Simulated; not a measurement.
# Cs4Cl3BrO12, PBE: a self-consistent calculation at fixed positions

Program: an electronic-structure code (development build), plane waves with its own PAW datasets. The cell is a crystal's, with a point defect. It was generated, and needn't be a real material.

## Input

Lengths are in Å, energies in eV and positions fractional. Keys for the starting density, mixing and convergence are left out.

```yaml
crystal:
  lattice:
    - [6.509332, 3.733035, 5.737149]
    - [-6.411348, 3.80068, 5.577165]
    - [0.053787, -3.808223, 2.856459]
  atoms:
    - { symbol: Cs, position: [0.997363, 0.997227, 0.004122] }
    - { symbol: Cs, position: [0.002492, 0.49926, 0.998827] }
    - { symbol: Cs, position: [0.496023, 0.998767, 0.015964] }
    - { symbol: Cs, position: [0.50197, 0.495671, 0.004914] }
    - { symbol: Cl, position: [0.235296, 0.233176, 0.468846] }
    - { symbol: Cl, position: [0.237533, 0.731098, 0.466517] }
    - { symbol: Br, position: [0.730582, 0.234128, 0.468114] }
    - { symbol: Cl, position: [0.735265, 0.73618, 0.466689] }
    - { symbol: O, position: [0.2615, 0.079278, 0.520182] }
    - { symbol: O, position: [0.26072, 0.576129, 0.514692] }
    - { symbol: O, position: [0.761712, 0.07181, 0.51433] }
    - { symbol: O, position: [0.761959, 0.57342, 0.524857] }
    - { symbol: O, position: [0.260716, 0.263486, 0.143094] }
    - { symbol: O, position: [0.25986, 0.760754, 0.14458] }
    - { symbol: O, position: [0.763188, 0.260353, 0.155974] }
    - { symbol: O, position: [0.75929, 0.763279, 0.139124] }
    - { symbol: O, position: [0.072899, 0.263879, 0.517538] }
    - { symbol: O, position: [0.074032, 0.762006, 0.518907] }
    - { symbol: O, position: [0.570694, 0.259911, 0.535227] }
    - { symbol: O, position: [0.569869, 0.765056, 0.520053] }
kpoints:
  mp_grid: { grid: [2, 2, 4], shift: [0.5, 0.0, 0.5] }
magnetization:
  spin_polarized: false
scf:
  occupations: { method: gaussian, width: 0.0375 }
  lower_state_search: "off"
hamiltonian:
  pseudopotentials: { kind: paw }
  xc: pbe
basis:
  ecutwfc: 420
```

## Result

- Free energy: -35496.3914 eV per cell, -1774.8196 eV per atom (its zero depends on the PAW datasets)
- Energy extrapolated to zero smearing: -35496.3914 eV per cell
- Valence electrons: 136
- k-points at the start of the run: 8
- Spin: not polarised

Electrons near each atom are the smooth valence density's integral over a sphere (radii in Å: Cs 1.40, Cl 1.28, Br 1.40, O 0.95). The spheres may overlap, only waves up to 11 Å⁻¹ are summed, and the values aren't ionic charges.

| Atom | Electrons |
|---|---|
| Cs 1 | 6.69 |
| Cs 2 | 6.69 |
| Cs 3 | 6.69 |
| Cs 4 | 6.69 |
| Cl 5 | 8.58 |
| Cl 6 | 8.59 |
| Br 7 | 10.11 |
| Cl 8 | 8.10 |
| O 9 | 5.91 |
| O 10 | 5.91 |
| O 11 | 5.92 |
| O 12 | 5.77 |
| O 13 | 5.74 |
| O 14 | 5.77 |
| O 15 | 5.95 |
| O 16 | 5.72 |
| O 17 | 5.77 |
| O 18 | 5.76 |
| O 19 | 5.92 |
| O 20 | 5.72 |

Long-wave Fourier components of the smooth valence density, as its integral over the cell times exp(-iG·r), in electrons:

| h k l | d, Å | Re | Im |
|---|---|---|---|
| 1 0 0 | 9.419 | -0.22 | -0.46 |
| 0 1 0 | 9.295 | 0.11 | 0.02 |
| 1 1 0 | 6.785 | -0.61 | 0.71 |
| 1 -1 0 | 6.459 | 0.08 | 0.32 |
| 0 0 1 | 4.752 | -26.2 | -16.1 |
| 2 0 0 | 4.710 | -25.9 | -14.3 |
| 0 2 0 | 4.647 | -26.6 | -13.8 |
| 1 0 1 | 4.340 | -0.21 | 0.41 |
| 2 1 0 | 4.287 | 0.19 | 0.05 |
| 0 1 1 | 4.270 | 0.20 | -0.71 |
| 1 2 0 | 4.252 | -0.40 | 1.04 |
| 0 1 -1 | 4.193 | -0.39 | 0.56 |
| 1 0 -1 | 4.152 | 0.52 | 0.48 |
| 2 -1 0 | 4.120 | 0.00 | 1.13 |

This state isn't known to be the ground state.
